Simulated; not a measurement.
# SnC2H6, PBE: a self-consistent calculation at fixed positions

Program: an electronic-structure code (development build), plane waves with its own PAW datasets. The system is an isolated atom, molecule or cluster in a periodic box.

## Input

Lengths are in Å, energies in eV and positions fractional. Keys for the starting density, mixing and convergence are left out.

```yaml
crystal:
  lattice:
    - [10.889152, 0.0, 0.0]
    - [0.0, 10.886353, 0.0]
    - [0.0, 0.0, 9.484987]
  atoms:
    - { symbol: Sn, position: [0.444096266, 0.529993265, 0.418368664] }
    - { symbol: C, position: [0.614840844, 0.587037982, 0.448349827] }
    - { symbol: H, position: [0.653563, 0.532539032, 0.541827328] }
    - { symbol: H, position: [0.677980436, 0.569152095, 0.369691588] }
    - { symbol: H, position: [0.620060343, 0.677897621, 0.478126247] }
    - { symbol: C, position: [0.396095227, 0.397349328, 0.560779628] }
    - { symbol: H, position: [0.46921913, 0.383089095, 0.630308412] }
    - { symbol: H, position: [0.322019564, 0.430016409, 0.628468913] }
    - { symbol: H, position: [0.370126848, 0.322102379, 0.5046778] }
kpoints:
  mp_grid: { grid: [1, 1, 1], shift: [0.0, 0.0, 0.0] }
magnetization:
  spin_polarized: false
scf:
  occupations: { method: gaussian, width: 0.0259 }
  lower_state_search: "off"
hamiltonian:
  pseudopotentials: { kind: paw }
  xc: pbe
basis:
  ecutwfc: 420
```

## Result

- Free energy: -6619.5284 eV per cell, -735.5032 eV per atom (its zero depends on the PAW datasets)
- Energy extrapolated to zero smearing: -6619.5284 eV per cell
- Valence electrons: 28
- k-points at the start of the run: 1
- Spin: not polarised

Electrons near each atom are the smooth valence density's integral over a sphere (radii in Å: Sn 1.40, C 1.06, H 0.66). The spheres may overlap, only waves up to 11 Å⁻¹ are summed, and the values aren't ionic charges.

| Atom | Electrons |
|---|---|
| Sn 1 | 12.57 |
| C 2 | 4.63 |
| H 3 | 0.81 |
| H 4 | 0.93 |
| H 5 | 0.94 |
| C 6 | 4.64 |
| H 7 | 0.93 |
| H 8 | 0.86 |
| H 9 | 0.96 |

Long-wave Fourier components of the smooth valence density, as its integral over the cell times exp(-iG·r), in electrons:

| h k l | d, Å | Re | Im |
|---|---|---|---|
| 1 0 0 | 10.889 | -22.1 | -3.92 |
| 0 1 0 | 10.886 | -23.7 | 1.78 |
| 0 0 1 | 9.485 | -23.2 | -5.47 |
| 1 1 0 | 7.699 | 14.9 | 2.02 |
| 1 -1 0 | 7.699 | 22.9 | 4.92 |
| 1 0 1 | 7.152 | 19.0 | 7.78 |
| 1 0 -1 | 7.152 | 17.8 | -1.90 |
| 0 1 1 | 7.151 | 23.5 | 3.80 |
| 0 1 -1 | 7.151 | 15.8 | -6.85 |
| 1 1 1 | 5.978 | -15.3 | -6.73 |
| 1 1 -1 | 5.978 | -9.04 | 4.01 |
| 1 -1 1 | 5.978 | -16.4 | -7.97 |
| 1 -1 -1 | 5.978 | -22.0 | 0.24 |
| 2 0 0 | 5.445 | 9.42 | 6.99 |

This state isn't known to be the ground state.
